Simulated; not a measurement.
# Ir2LiO6Ag3, BLYP: a self-consistent calculation at fixed positions

Program: an electronic-structure code (development build), plane waves with its own PAW datasets. The cell is a slab in vacuum. It was generated, and needn't be a real material.

## Input

Lengths are in Å, energies in eV and positions fractional. Keys for the starting density, mixing and convergence are left out.

```yaml
crystal:
  lattice:
    - [5.25772, 0.0, 0.0]
    - [-0.828685, -7.697893, 0.0]
    - [0.0, 0.0, 13.109996]
  atoms:
    - { symbol: Ir, position: [0.719215, 0.682243, 0.235685], spin: 1.0 }
    - { symbol: Ir, position: [0.765758, 0.909797, 0.042078], spin: -1.0 }
    - { symbol: Li, position: [0.259154, 0.760018, 0.156138], spin: 0.0 }
    - { symbol: O, position: [0.528562, 0.690691, 0.09497], spin: 0.0 }
    - { symbol: O, position: [0.921342, 0.904574, 0.236106], spin: 0.0 }
    - { symbol: O, position: [0.040554, 0.55754, 0.220938], spin: 0.0 }
    - { symbol: O, position: [0.958717, 0.134872, 0.022807], spin: 0.0 }
    - { symbol: O, position: [0.440017, 0.988376, 0.116888], spin: 0.0 }
    - { symbol: O, position: [0.124226, 0.78427, 0.039774], spin: 0.0 }
    - { symbol: Ag, position: [0.032688, 0.358648, 0.123732], spin: 0.0 }
    - { symbol: Ag, position: [0.543602, 0.228747, 0.226676], spin: 0.0 }
    - { symbol: Ag, position: [0.547911, 0.498833, 0.030508], spin: 0.0 }
kpoints:
  mp_grid: { grid: [4, 3, 1], shift: [0.5, 0.5, 0.0] }
magnetization:
  spin_polarized: true
scf:
  occupations: { method: fermi_dirac }
hamiltonian:
  pseudopotentials: { kind: paw }
  xc: blyp
basis:
  ecutwfc: 420
```

## Result

- Free energy: -50342.5316 eV per cell, -4195.2110 eV per atom (its zero depends on the PAW datasets)
- Energy extrapolated to zero smearing: -50342.3947 eV per cell
- Valence electrons: 130
- k-points at the start of the run: 6
- Spin: collinear
- Total spin moment of the cell: about -3.3 μB

Electrons near each atom are the smooth valence density's integral over a sphere (radii in Å: Ir 1.40, Li 1.40, O 0.95, Ag 1.40). The spheres may overlap, only waves up to 11 Å⁻¹ are summed, and the values aren't ionic charges. The spin moments are the program's own, from other spheres that don't overlap.

| Atom | Electrons | Spin moment, μB |
|---|---|---|
| Ir 1 | 15.81 | -0.18 |
| Ir 2 | 15.67 | -0.82 |
| Li 3 | 4.65 | 0.00 |
| O 4 | 5.84 | 0.00 |
| O 5 | 5.45 | -0.35 |
| O 6 | 5.55 | -0.04 |
| O 7 | 5.50 | -0.32 |
| O 8 | 5.43 | -0.26 |
| O 9 | 5.40 | -0.48 |
| Ag 10 | 18.05 | -0.02 |
| Ag 11 | 17.77 | -0.01 |
| Ag 12 | 18.50 | -0.01 |

Long-wave Fourier components of the smooth valence density, as its integral over the cell times exp(-iG·r), in electrons:

| h k l | d, Å | Re | Im |
|---|---|---|---|
| 0 0 1 | 13.110 | 75.5 | -79.2 |
| 0 1 0 | 7.698 | -11.3 | 6.15 |
| 0 1 1 | 6.638 | -4.96 | 13.2 |
| 0 1 -1 | 6.638 | -6.25 | -3.75 |
| 0 0 2 | 6.555 | -0.81 | -59.4 |
| 1 0 0 | 5.228 | -7.60 | 28.4 |
| 0 1 2 | 4.991 | 1.44 | 12.7 |
| 0 1 -2 | 4.991 | 4.46 | -0.51 |
| 1 0 1 | 4.856 | 14.4 | 16.8 |
| 1 0 -1 | 4.856 | -20.1 | 8.35 |
| 1 -1 0 | 4.557 | 17.0 | 4.03 |
| 0 0 3 | 4.370 | -0.75 | -8.38 |
| 1 -1 1 | 4.305 | 7.61 | 12.7 |
| 1 -1 -1 | 4.305 | 19.0 | 17.2 |

This state isn't known to be the ground state.
